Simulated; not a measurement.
# Na2Se4Sb2, r2SCAN: a self-consistent calculation at fixed positions

Program: an electronic-structure code (development build), plane waves with its own PAW datasets. The cell is a known structure type with other elements put in, at an estimated volume. It was generated, and needn't be a real material.

## Input

Lengths are in Å, energies in eV and positions fractional. Keys for the starting density, mixing and convergence are left out.

```yaml
crystal:
  lattice:
    - [6.094349, 0.0, 0.0]
    - [-0.007445, 6.091212, 0.0]
    - [-2.844601, -2.850363, 5.902431]
  atoms:
    - { symbol: Na, position: [0.3684, 0.6338, 0.7495] }
    - { symbol: Na, position: [0.6316, 0.3662, 0.2505] }
    - { symbol: Se, position: [0.3091, 0.1319, 0.7399] }
    - { symbol: Se, position: [0.6909, 0.8681, 0.2601] }
    - { symbol: Sb, position: [0.10271, 0.89721, 0.25] }
    - { symbol: Sb, position: [0.89729, 0.10279, 0.75] }
    - { symbol: Se, position: [0.1319, 0.3093, 0.2406] }
    - { symbol: Se, position: [0.8681, 0.6907, 0.7594] }
kpoints:
  mp_grid: { grid: [4, 4, 3], shift: [0.5, 0.5, 0.5] }
magnetization:
  spin_polarized: false
scf:
  occupations: { method: fermi_dirac }
  lower_state_search: "off"
hamiltonian:
  pseudopotentials: { kind: paw }
  xc: r2scan
basis:
  ecutwfc: 500
```

## Result

- Free energy: -37894.0126 eV per cell, -4736.7516 eV per atom (its zero depends on the PAW datasets)
- Energy extrapolated to zero smearing: -37894.0126 eV per cell
- Valence electrons: 112
- k-points at the start of the run: 24
- Spin: not polarised

Electrons near each atom are the smooth valence density's integral over a sphere (radii in Å: Na 1.40, Se 1.40, Sb 1.40). The spheres may overlap, only waves up to 11 Å⁻¹ are summed, and the values aren't ionic charges.

| Atom | Electrons |
|---|---|
| Na 1 | 8.22 |
| Na 2 | 8.22 |
| Se 3 | 15.06 |
| Se 4 | 15.06 |
| Sb 5 | 12.98 |
| Sb 6 | 12.98 |
| Se 7 | 15.06 |
| Se 8 | 15.06 |

Long-wave Fourier components of the smooth valence density, as the integral over the cell of the density times exp(-iG·r), in electrons:

| h k l | d, Å | Re | Im |
|---|---|---|---|
| 0 0 1 | 5.902 | -0.18 | 0.00 |
| 1 0 0 | 5.489 | 17.7 | 0.00 |
| 0 1 0 | 5.485 | 17.9 | 0.00 |
| 1 0 -1 | 5.340 | -0.62 | 0.00 |
| 0 1 -1 | 5.339 | 0.78 | 0.00 |
| 1 -1 0 | 4.311 | 27.8 | 0.00 |
| 1 1 -1 | 4.301 | -0.19 | 0.00 |
| 1 1 0 | 3.557 | -10.9 | 0.00 |
| 1 -1 1 | 3.482 | 9.80 | 0.00 |
| 1 -1 -1 | 3.481 | -9.89 | 0.00 |
| 1 1 -2 | 3.401 | 12.4 | 0.00 |
| 1 0 1 | 3.357 | 4.69 | 0.00 |
| 0 1 1 | 3.356 | -4.79 | 0.00 |
| 0 1 -2 | 3.256 | -8.30 | 0.00 |

This state isn't known to be the ground state.
